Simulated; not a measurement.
# Sr2Se2O6, Hartree-Fock: a self-consistent calculation at fixed positions

Program: an electronic-structure code (development build), plane waves with its own PAW datasets. The cell is strained, with displaced atoms. It was generated, and needn't be a real material.

## Input

Lengths are in Å, energies in eV and positions fractional. Keys for the starting density, mixing and convergence are left out.

```yaml
crystal:
  lattice:
    - [6.676233, 0.003402, -0.225561]
    - [0.002835, 5.551939, -0.090453]
    - [-1.501094, -0.070918, 4.348534]
  atoms:
    - { symbol: Sr, position: [0.686239, 0.248885, 0.312386] }
    - { symbol: Sr, position: [0.271966, 0.78923, 0.631213] }
    - { symbol: Se, position: [0.154414, 0.267074, 0.052579] }
    - { symbol: Se, position: [0.843931, 0.736504, 0.920929] }
    - { symbol: O, position: [0.131267, 0.249556, 0.690808] }
    - { symbol: O, position: [0.898509, 0.769249, 0.322994] }
    - { symbol: O, position: [0.336463, 0.513963, 0.155755] }
    - { symbol: O, position: [0.693397, 0.987678, 0.828515] }
    - { symbol: O, position: [0.68174, 0.521559, 0.822097] }
    - { symbol: O, position: [0.325681, 0.028358, 0.178099] }
kpoints:
  mp_grid: { grid: [2, 2, 3], shift: [0, 0, 0] }
magnetization:
  spin_polarized: false
scf:
  occupations: { method: fermi_dirac }
hamiltonian:
  pseudopotentials: { kind: paw }
  xc: hf
basis:
  ecutwfc: 420
```

## Result

The hybrid ran on the mesh above. Its free energy and density were then corrected to a 3×3×4 mesh, by adding the change that a PBE run showed between the two meshes.

- Free energy: -21224.3871 eV per cell, -2122.4387 eV per atom (its zero depends on the PAW datasets)
- Valence electrons: 88
- k-points at the start of the run: 8
- Spin: not polarised

Electrons near each atom are the smooth valence density's integral over a sphere (radii in Å: Sr 1.40, Se 1.40, O 0.95). The spheres may overlap, only waves up to 11 Å⁻¹ are summed, and the values aren't ionic charges.

| Atom | Electrons |
|---|---|
| Sr 1 | 7.90 |
| Sr 2 | 7.93 |
| Se 3 | 16.83 |
| Se 4 | 17.26 |
| O 5 | 5.97 |
| O 6 | 5.85 |
| O 7 | 5.81 |
| O 8 | 5.89 |
| O 9 | 6.06 |
| O 10 | 5.87 |

Long-wave Fourier components of the smooth valence density, as the integral over the cell of the density times exp(-iG·r), in electrons:

| h k l | d, Å | Re | Im |
|---|---|---|---|
| 1 0 0 | 6.237 | 10.2 | -0.71 |
| 0 1 0 | 5.550 | -0.06 | 0.53 |
| 1 0 -1 | 4.335 | 15.4 | -1.77 |
| 0 0 1 | 4.294 | 22.0 | 1.12 |
| 1 -1 0 | 4.167 | 16.7 | -2.71 |
| 1 1 0 | 4.125 | -17.4 | 1.17 |
| 1 1 -1 | 3.460 | -27.1 | 4.04 |
| 0 1 -1 | 3.451 | 6.58 | -2.27 |
| 1 -1 -1 | 3.374 | 22.2 | 0.08 |
| 0 1 1 | 3.344 | -13.5 | -2.24 |
| 2 0 0 | 3.119 | -26.2 | -1.02 |
| 2 0 -1 | 3.107 | -17.5 | 4.57 |
| 1 0 1 | 3.061 | -3.14 | 3.32 |
| 0 2 0 | 2.775 | -19.4 | 0.61 |

This state isn't known to be the ground state.
